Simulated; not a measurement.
# Co4C2, PBE: a self-consistent calculation at fixed positions

Program: an electronic-structure code (development build), plane waves with its own PAW datasets. The cell is a known structure type with other elements put in, at an estimated volume. It was generated, and needn't be a real material.

## Input

Lengths are in Å, energies in eV and positions fractional. Keys for the starting density, mixing and convergence are left out.

```yaml
crystal:
  lattice:
    - [4.620826, 0.0, 0.0]
    - [0.0, 4.17949, 0.0]
    - [0.0, 0.0, 2.774257]
  atoms:
    - { symbol: Co, position: [0.65875, 0.25295, 0.0] }
    - { symbol: Co, position: [0.34125, 0.74705, 0.0] }
    - { symbol: Co, position: [0.15875, 0.24705, 0.5] }
    - { symbol: Co, position: [0.84125, 0.75295, 0.5] }
    - { symbol: C, position: [0.0, 0.0, 0.0] }
    - { symbol: C, position: [0.5, 0.5, 0.5] }
kpoints:
  mp_grid: { grid: [4, 4, 6], shift: [0.5, 0.5, 0.5] }
magnetization:
  spin_polarized: false
scf:
  occupations: { method: fermi_dirac, width: 0.0245 }
  lower_state_search: "off"
hamiltonian:
  pseudopotentials: { kind: paw }
  xc: pbe
basis:
  ecutwfc: 420
```

## Result

- Free energy: -21005.6648 eV per cell, -3500.9441 eV per atom (its zero depends on the PAW datasets)
- Energy extrapolated to zero smearing: -21005.6580 eV per cell
- Valence electrons: 76
- k-points at the start of the run: 12
- Spin: not polarised

Electrons near each atom are the smooth valence density's integral over a sphere (radii in Å: Co 1.39, C 1.06). The spheres may overlap, only waves up to 11 Å⁻¹ are summed, and the values aren't ionic charges.

| Atom | Electrons |
|---|---|
| Co 1 | 17.72 |
| Co 2 | 17.72 |
| Co 3 | 17.72 |
| Co 4 | 17.72 |
| C 5 | 4.30 |
| C 6 | 4.30 |

Long-wave Fourier components of the smooth valence density, as its integral over the cell times exp(-iG·r), in electrons:

| h k l | d, Å | Re | Im |
|---|---|---|---|
| 1 1 0 | 3.100 | 5.29 | 0.00 |
| 1 -1 0 | 3.100 | 5.29 | 0.00 |
| 1 0 1 | 2.378 | -20.3 | 0.00 |
| 1 0 -1 | 2.378 | -20.3 | 0.00 |
| 0 1 1 | 2.311 | 2.44 | 0.00 |
| 0 1 -1 | 2.311 | 2.44 | 0.00 |
| 2 0 0 | 2.310 | -14.3 | 0.00 |
| 0 2 0 | 2.090 | -36.9 | 0.00 |
| 1 1 1 | 2.067 | 33.0 | 0.00 |
| 1 1 -1 | 2.067 | 33.0 | 0.00 |
| 1 -1 1 | 2.067 | -33.0 | 0.00 |
| 1 -1 -1 | 2.067 | -33.0 | 0.00 |
| 2 1 0 | 2.022 | -35.2 | 0.00 |
| 2 -1 0 | 2.022 | 35.2 | 0.00 |

This state isn't known to be the ground state.
